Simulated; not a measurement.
# O3PbTi, a composed functional: a self-consistent calculation at fixed positions

Program: an electronic-structure code (development build), plane waves with its own PAW datasets. The cell is strained, with displaced atoms. It was generated, and needn't be a real material.

## Input

Lengths are in Å, energies in eV and positions fractional. Keys for the starting density, mixing and convergence are left out.

```yaml
crystal:
  lattice:
    - [3.93559477, 0.01941707, 0.01656795]
    - [0.01941707, 3.99835177, -0.00634975]
    - [0.01754787, -0.00672531, 4.22495796]
  atoms:
    - { symbol: O, position: [0.47690889, 0.9734749, 0.64897279] }
    - { symbol: O, position: [0.97309801, 0.49121613, 0.61538486] }
    - { symbol: O, position: [0.48982605, 0.51958383, 0.14761315] }
    - { symbol: Pb, position: [0.03044766, 0.97912617, 0.03872836] }
    - { symbol: Ti, position: [0.52509951, 0.51247375, 0.54066122], spin: 1.0 }
kpoints:
  mp_grid: { grid: [3, 3, 3], shift: [0, 0, 0] }
magnetization:
  spin_polarized: true
scf:
  occupations: { method: fermi_dirac }
hamiltonian:
  pseudopotentials: { kind: paw }
  xc:
    exchange: hjs_pbesol
    correlation: pbesol
    exx: { coeff: 0.194, omega: 0.176 }
basis:
  ecutwfc: 420
```

## Result

The hybrid ran on the mesh above. Its free energy and density were then corrected to a 5×5×4 mesh, by adding the change that a PBEsol run showed between the two meshes.

- Free energy: -15957.7211 eV per cell, -3191.5442 eV per atom (its zero depends on the PAW datasets)
- Valence electrons: 44
- k-points at the start of the run: 14
- Spin: collinear, with every site's spin moment under 0.01 μB

Electrons near each atom are the smooth valence density's integral over a sphere (radii in Å: O 0.95, Pb 1.40, Ti 1.40). The spheres may overlap, only waves up to 11 Å⁻¹ are summed, and the values aren't ionic charges.

| Atom | Electrons |
|---|---|
| O 1 | 5.69 |
| O 2 | 5.73 |
| O 3 | 5.77 |
| Pb 4 | 11.76 |
| Ti 5 | 12.45 |

Long-wave Fourier components of the smooth valence density, as the integral over the cell of the density times exp(-iG·r), in electrons:

| h k l | d, Å | Re | Im |
|---|---|---|---|
| 0 0 1 | 4.225 | -3.08 | 3.39 |
| 0 1 0 | 3.998 | -4.41 | 3.13 |
| 1 0 0 | 3.935 | -4.40 | -0.58 |
| 0 1 -1 | 2.909 | 11.7 | -0.20 |
| 0 1 1 | 2.899 | 11.8 | 1.06 |
| 1 0 1 | 2.892 | 9.31 | -3.25 |
| 1 0 -1 | 2.868 | 10.9 | -2.15 |
| 1 1 0 | 2.818 | 9.54 | -4.62 |
| 1 -1 0 | 2.791 | 8.90 | -2.29 |
| 1 1 1 | 2.349 | 8.52 | -5.98 |
| 1 1 -1 | 2.341 | 5.31 | 10.3 |
| 1 -1 1 | 2.338 | 7.09 | -8.72 |
| 1 -1 -1 | 2.320 | 6.07 | 7.53 |
| 0 0 2 | 2.112 | 7.07 | -14.2 |

This state isn't known to be the ground state. A hybrid can settle in a wrong state on a partly filled d or f shell, so these values are doubtful.
